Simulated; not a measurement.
# F6TiAg, PBE: a self-consistent calculation at fixed positions

Program: an electronic-structure code (development build), plane waves with its own PAW datasets. The cell is strained, with displaced atoms. It was generated, and needn't be a real material.

## Input

Lengths are in Å, energies in eV and positions fractional. Keys for the starting density, mixing and convergence are left out.

```yaml
crystal:
  lattice:
    - [5.095233, -0.052187, -0.005285]
    - [-2.475244, 4.515284, 0.01623]
    - [-0.098824, -2.95051, 4.781936]
  atoms:
    - { symbol: F, position: [0.536828, 0.419201, 0.731627] }
    - { symbol: F, position: [0.374974, 0.509556, 0.278486] }
    - { symbol: Ti, position: [0.522126, 0.989926, 0.495798] }
    - { symbol: F, position: [0.299071, 0.894303, 0.759623] }
    - { symbol: F, position: [0.725795, 0.098725, 0.27218] }
    - { symbol: F, position: [0.86944, 0.127209, 0.68964] }
    - { symbol: F, position: [0.140873, 0.876697, 0.281549] }
    - { symbol: Ag, position: [0.021617, 0.013025, 0.001358] }
kpoints:
  mp_grid: { grid: [4, 5, 4], shift: [0.0, 0.5, 0.0] }
magnetization:
  spin_polarized: false
scf:
  occupations: { method: fermi_dirac }
  lower_state_search: "off"
hamiltonian:
  pseudopotentials: { kind: paw }
  xc: pbe
basis:
  ecutwfc: 420
```

## Result

- Free energy: -14942.8029 eV per cell, -1867.8504 eV per atom (its zero depends on the PAW datasets)
- Energy extrapolated to zero smearing: -14942.7097 eV per cell
- Valence electrons: 73
- k-points at the start of the run: 42
- Spin: not polarised

Electrons near each atom are the smooth valence density's integral over a sphere (radii in Å: F 0.96, Ti 1.40, Ag 1.40). The spheres may overlap, only waves up to 11 Å⁻¹ are summed, and the values aren't ionic charges.

| Atom | Electrons |
|---|---|
| F 1 | 6.66 |
| F 2 | 6.74 |
| Ti 3 | 12.83 |
| F 4 | 6.70 |
| F 5 | 6.76 |
| F 6 | 6.78 |
| F 7 | 6.70 |
| Ag 8 | 17.92 |

Long-wave Fourier components of the smooth valence density, as the integral over the cell of the density times exp(-iG·r), in electrons:

| h k l | d, Å | Re | Im |
|---|---|---|---|
| 0 0 1 | 4.791 | 0.47 | -0.58 |
| 0 1 -1 | 4.271 | 0.70 | 0.18 |
| 1 -1 0 | 4.244 | 4.85 | 2.27 |
| 1 0 0 | 4.239 | 1.09 | -3.92 |
| 0 1 0 | 3.828 | 29.4 | -3.08 |
| 1 0 -1 | 3.786 | 24.0 | -1.89 |
| 1 -1 1 | 3.738 | 26.1 | -4.55 |
| 1 -1 -1 | 2.810 | 13.8 | -3.94 |
| 0 1 -2 | 2.789 | 17.8 | 0.66 |
| 1 0 1 | 2.788 | 15.4 | -5.76 |
| 1 1 -1 | 2.587 | 2.66 | -4.95 |
| 1 -2 1 | 2.574 | 6.27 | -0.20 |
| 2 -1 0 | 2.547 | 1.97 | -3.80 |
| 0 1 1 | 2.434 | 7.09 | 0.13 |

This state isn't known to be the ground state.
